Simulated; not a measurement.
# Rb4Er2, r2SCAN: a self-consistent calculation at fixed positions

Program: an electronic-structure code (development build), plane waves with its own PAW datasets. The cell is a known structure type with other elements put in, at an estimated volume. It was generated, and needn't be a real material.

## Input

Lengths are in Å, energies in eV and positions fractional. Keys for the starting density, mixing and convergence are left out.

```yaml
crystal:
  lattice:
    - [0.0, 4.866289, 4.866289]
    - [4.866289, 0.0, 4.866289]
    - [4.866289, 4.866289, 0.0]
  atoms:
    - { symbol: Rb, position: [0.625, 0.625, 0.625] }
    - { symbol: Rb, position: [0.125, 0.625, 0.625] }
    - { symbol: Rb, position: [0.625, 0.625, 0.125] }
    - { symbol: Rb, position: [0.625, 0.125, 0.625] }
    - { symbol: Er, position: [0.0, 0.0, 0.0] }
    - { symbol: Er, position: [0.25, 0.25, 0.25] }
kpoints:
  mp_grid: { grid: [3, 3, 3], shift: [0.0, 0.0, 0.0] }
magnetization:
  spin_polarized: false
scf:
  occupations: { method: fermi_dirac }
  lower_state_search: standard
hamiltonian:
  pseudopotentials: { kind: paw }
  xc: r2scan
basis:
  ecutwfc: 500
```

## Result

- Free energy: -37300.1411 eV per cell, -6216.6902 eV per atom (its zero depends on the PAW datasets)
- Energy extrapolated to zero smearing: -37299.6418 eV per cell
- Valence electrons: 80
- k-points at the start of the run: 14 (the crystal's symmetry wasn't imposed)
- Spin: not polarised

Electrons near each atom are the smooth valence density's integral over a sphere (radii in Å: Rb 1.40, Er 1.40). The spheres may overlap, only waves up to 11 Å⁻¹ are summed, and the values aren't ionic charges.

| Atom | Electrons |
|---|---|
| Rb 1 | 7.54 |
| Rb 2 | 7.54 |
| Rb 3 | 7.54 |
| Rb 4 | 7.54 |
| Er 5 | 19.90 |
| Er 6 | 19.90 |

Long-wave Fourier components of the smooth valence density, as its integral over the cell times exp(-iG·r), in electrons:

| h k l | d, Å | Re | Im |
|---|---|---|---|
| 0 0 1 | 5.619 | 9.43 | -9.43 |
| 0 1 0 | 5.619 | 9.43 | -9.43 |
| 1 0 0 | 5.619 | 9.43 | -9.43 |
| 1 1 1 | 5.619 | 9.43 | 9.43 |
| 0 1 -1 | 3.441 | 31.3 | 0.00 |
| 1 0 -1 | 3.441 | 31.3 | 0.00 |
| 1 1 2 | 3.441 | 31.3 | 0.00 |
| 1 2 1 | 3.441 | 31.3 | 0.00 |
| 1 -1 0 | 3.441 | 31.3 | 0.00 |
| 2 1 1 | 3.441 | 31.3 | 0.00 |
| 0 1 2 | 2.934 | 20.0 | 20.0 |
| 0 2 1 | 2.934 | 20.0 | 20.0 |
| 1 0 2 | 2.934 | 20.0 | 20.0 |
| 1 1 -1 | 2.934 | 20.0 | -20.0 |

This state isn't known to be the ground state.
